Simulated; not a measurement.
# Cu2Sc2O4, r2SCAN: a self-consistent calculation at fixed positions

Program: an electronic-structure code (development build), plane waves with its own PAW datasets. The cell matches entry 4000166 of the Crystallography Open Database, at 1.047 times its volume per atom.

## Input

Lengths are in Å, energies in eV and positions fractional. Keys for the starting density, mixing and convergence are left out.

```yaml
crystal:
  lattice:
    - [3.286006, 0.0, 0.0]
    - [-1.643003, 2.845766, 0.0]
    - [0.0, 0.0, 11.600595]
  atoms:
    - { symbol: Cu, position: [0.3333, 0.6667, 0.25] }
    - { symbol: Cu, position: [0.6666, 0.3333, 0.75] }
    - { symbol: Sc, position: [0.0, 0.0, 0.0] }
    - { symbol: Sc, position: [0.0, 0.0, 0.5] }
    - { symbol: O, position: [0.3333, 0.6667, 0.08984] }
    - { symbol: O, position: [0.6666, 0.3333, 0.58984] }
    - { symbol: O, position: [0.3333, 0.6667, 0.41016] }
    - { symbol: O, position: [0.6667, 0.3334, 0.91016] }
kpoints:
  mp_grid: { grid: [6, 6, 2], shift: [0.0, 0.0, 0.5] }
magnetization:
  spin_polarized: false
scf:
  occupations: { method: fermi_dirac, width: 0.0252 }
  lower_state_search: "off"
hamiltonian:
  pseudopotentials: { kind: paw }
  xc: r2scan
basis:
  ecutwfc: 500
```

## Result

- Free energy: -19828.1631 eV per cell, -2478.5204 eV per atom (its zero depends on the PAW datasets)
- Energy extrapolated to zero smearing: -19828.1631 eV per cell
- Valence electrons: 84
- k-points at the start of the run: 36
- Spin: not polarised

Electrons near each atom are the smooth valence density's integral over a sphere (radii in Å: Cu 1.40, Sc 1.40, O 0.95). The spheres may overlap, only waves up to 11 Å⁻¹ are summed, and the values aren't ionic charges.

| Atom | Electrons |
|---|---|
| Cu 1 | 18.85 |
| Cu 2 | 18.85 |
| Sc 3 | 9.74 |
| Sc 4 | 9.74 |
| O 5 | 5.76 |
| O 6 | 5.76 |
| O 7 | 5.76 |
| O 8 | 5.76 |

Long-wave Fourier components of the smooth valence density, as its integral over the cell times exp(-iG·r), in electrons:

| h k l | d, Å | Re | Im |
|---|---|---|---|
| 0 0 2 | 5.800 | -7.22 | 0.00 |
| 0 0 4 | 2.900 | 29.8 | 0.00 |
| 0 1 0 | 2.846 | -11.0 | 0.00 |
| 1 0 0 | 2.846 | -11.0 | -0.01 |
| 1 -1 0 | 2.846 | -11.0 | -0.01 |
| 0 1 1 | 2.764 | 32.1 | 0.00 |
| 0 1 -1 | 2.764 | -32.1 | 0.00 |
| 1 0 1 | 2.764 | -32.1 | -0.01 |
| 1 0 -1 | 2.764 | 32.1 | 0.01 |
| 1 -1 1 | 2.764 | 32.1 | 0.01 |
| 1 -1 -1 | 2.764 | -32.1 | -0.01 |
| 0 1 2 | 2.555 | 20.8 | 0.00 |
| 0 1 -2 | 2.555 | 20.8 | 0.00 |
| 1 0 2 | 2.555 | 20.8 | 0.01 |

This state isn't known to be the ground state.
